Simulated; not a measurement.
# I2Cl4Rb2Pd, PBE with spin-orbit coupling: a self-consistent calculation at fixed positions

Program: an electronic-structure code (development build), plane waves with its own PAW datasets. The cell is a known structure type with other elements put in, then strained and with its atoms displaced. It was generated, and needn't be a real material.

## Input

Lengths are in Å, energies in eV and positions fractional. Keys for the starting density, mixing and convergence are left out.

```yaml
crystal:
  lattice:
    - [-4.15777, 3.951149, 4.472425]
    - [4.083524, -4.032772, 4.479109]
    - [4.159084, 4.034086, -4.546382]
  atoms:
    - { symbol: I, position: [0.340114, 0.354524, 0.000931] }
    - { symbol: I, position: [0.672602, 0.650632, 0.013297] }
    - { symbol: Cl, position: [0.190465, 0.191177, 0.380765] }
    - { symbol: Cl, position: [0.208616, 0.799446, 0.012892] }
    - { symbol: Cl, position: [0.814649, 0.80553, 0.597989] }
    - { symbol: Cl, position: [0.799904, 0.17809, 0.994709] }
    - { symbol: Rb, position: [0.760241, 0.251853, 0.513429] }
    - { symbol: Rb, position: [0.224922, 0.740752, 0.488558] }
    - { symbol: Pd, position: [0.990233, 0.001105, 0.993096] }
kpoints:
  mp_grid: { grid: [3, 3, 3], shift: [0.5, 0.0, 0.5] }
magnetization:
  noncollinear: true
  spin_orbit: true
scf:
  occupations: { method: cold, width: 0.1681 }
hamiltonian:
  pseudopotentials: { kind: paw_fr }
  xc: pbe
basis:
  ecutwfc: 420
```

## Result

- Free energy: -32869.6702 eV per cell, -3652.1856 eV per atom (its zero depends on the PAW datasets)
- Energy extrapolated to zero smearing: -32869.6702 eV per cell
- Valence electrons: 98
- k-points at the start of the run: 14
- Spin: spinor wavefunctions, with every site's spin moment under 0.01 μB

Electrons near each atom are the smooth valence density's integral over a sphere (radii in Å: I 1.40, Cl 1.28, Rb 1.40, Pd 1.40). The spheres may overlap, only waves up to 11 Å⁻¹ are summed, and the values aren't ionic charges.

| Atom | Electrons |
|---|---|
| I 1 | 15.04 |
| I 2 | 15.04 |
| Cl 3 | 6.28 |
| Cl 4 | 6.20 |
| Cl 5 | 6.25 |
| Cl 6 | 6.38 |
| Rb 7 | 7.42 |
| Rb 8 | 7.43 |
| Pd 9 | 17.64 |

Long-wave Fourier components of the smooth valence density, as its integral over the cell times exp(-iG·r), in electrons:

| h k l | d, Å | Re | Im |
|---|---|---|---|
| 1 0 -1 | 6.113 | 7.20 | -0.16 |
| 0 1 0 | 6.013 | 6.51 | 0.56 |
| 0 1 -1 | 6.013 | 4.40 | -1.17 |
| 1 0 0 | 5.904 | 10.6 | 1.43 |
| 0 0 1 | 5.735 | 33.3 | -1.41 |
| 1 -1 0 | 5.734 | 33.1 | 0.64 |
| 1 1 -1 | 4.475 | 13.6 | -0.70 |
| 1 -1 -1 | 4.121 | 35.1 | 2.45 |
| 1 -1 1 | 3.992 | 33.7 | 0.71 |
| 1 1 -2 | 3.571 | 17.2 | 1.93 |
| 0 2 -1 | 3.531 | 19.2 | -1.75 |
| 2 0 -1 | 3.525 | 13.5 | 1.77 |
| 1 1 0 | 3.486 | 15.7 | 2.29 |
| 1 0 -2 | 3.417 | -4.06 | 0.15 |

This state isn't known to be the ground state.
